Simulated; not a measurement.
# BaB4Li2, a composed functional: a self-consistent calculation at fixed positions

Program: an electronic-structure code (development build), plane waves with its own PAW datasets. The cell is a known structure type with other elements put in, then strained and with its atoms displaced. It was generated, and needn't be a real material.

## Input

Lengths are in Å, energies in eV and positions fractional. Keys for the starting density, mixing and convergence are left out.

```yaml
crystal:
  lattice:
    - [3.987515, -0.023281, 0.023463]
    - [-2.013919, 3.50218, -0.015924]
    - [0.057818, -2.336179, 7.700955]
  atoms:
    - { symbol: Ba, position: [0.038633, 0.977549, 0.015768] }
    - { symbol: B, position: [0.843376, 0.713862, 0.560023] }
    - { symbol: B, position: [0.194087, 0.278096, 0.372979] }
    - { symbol: Li, position: [0.351037, 0.782776, 0.280375] }
    - { symbol: Li, position: [0.554597, 0.080203, 0.679225] }
    - { symbol: B, position: [0.775332, 0.50535, 0.214516] }
    - { symbol: B, position: [0.195131, 0.472245, 0.706539] }
kpoints:
  mp_grid: { grid: [5, 5, 3], shift: [0.5, 0.0, 0.0] }
magnetization:
  spin_polarized: false
scf:
  occupations: { method: fermi_dirac }
  lower_state_search: "off"
hamiltonian:
  pseudopotentials: { kind: paw }
  xc: { exchange: r2scan, correlation: pbe }
basis:
  ecutwfc: 500
```

## Result

- Free energy: -6991.6161 eV per cell, -998.8023 eV per atom (its zero depends on the PAW datasets)
- Energy extrapolated to zero smearing: -6991.5922 eV per cell
- Valence electrons: 28
- k-points at the start of the run: 38
- Spin: not polarised

Electrons near each atom are the smooth valence density's integral over a sphere (radii in Å: Ba 1.40, B 1.15, Li 1.40). The spheres may overlap, only waves up to 11 Å⁻¹ are summed, and the values aren't ionic charges.

| Atom | Electrons |
|---|---|
| Ba 1 | 7.54 |
| B 2 | 2.08 |
| B 3 | 2.18 |
| Li 4 | 3.24 |
| Li 5 | 2.97 |
| B 6 | 2.43 |
| B 7 | 2.23 |

Long-wave Fourier components of the smooth valence density, as its integral over the cell times exp(-iG·r), in electrons:

| h k l | d, Å | Re | Im |
|---|---|---|---|
| 0 0 1 | 7.698 | 2.10 | -2.01 |
| 0 0 2 | 3.849 | -0.72 | -3.15 |
| 0 1 -1 | 3.452 | 2.55 | -0.56 |
| 1 -1 0 | 3.435 | 2.17 | -1.46 |
| 1 0 0 | 3.412 | 3.43 | -2.06 |
| 1 -1 1 | 3.342 | 2.01 | -2.89 |
| 0 1 0 | 3.339 | 2.44 | 1.34 |
| 1 0 -1 | 3.293 | 4.62 | 0.41 |
| 0 1 -2 | 2.990 | 3.45 | 0.89 |
| 1 0 1 | 2.970 | 2.33 | -1.01 |
| 1 -1 -1 | 2.965 | 3.63 | -0.74 |
| 1 -1 2 | 2.794 | 4.15 | -1.34 |
| 0 1 1 | 2.782 | 3.85 | 1.17 |
| 1 0 -2 | 2.750 | 1.99 | 0.89 |

This state isn't known to be the ground state.
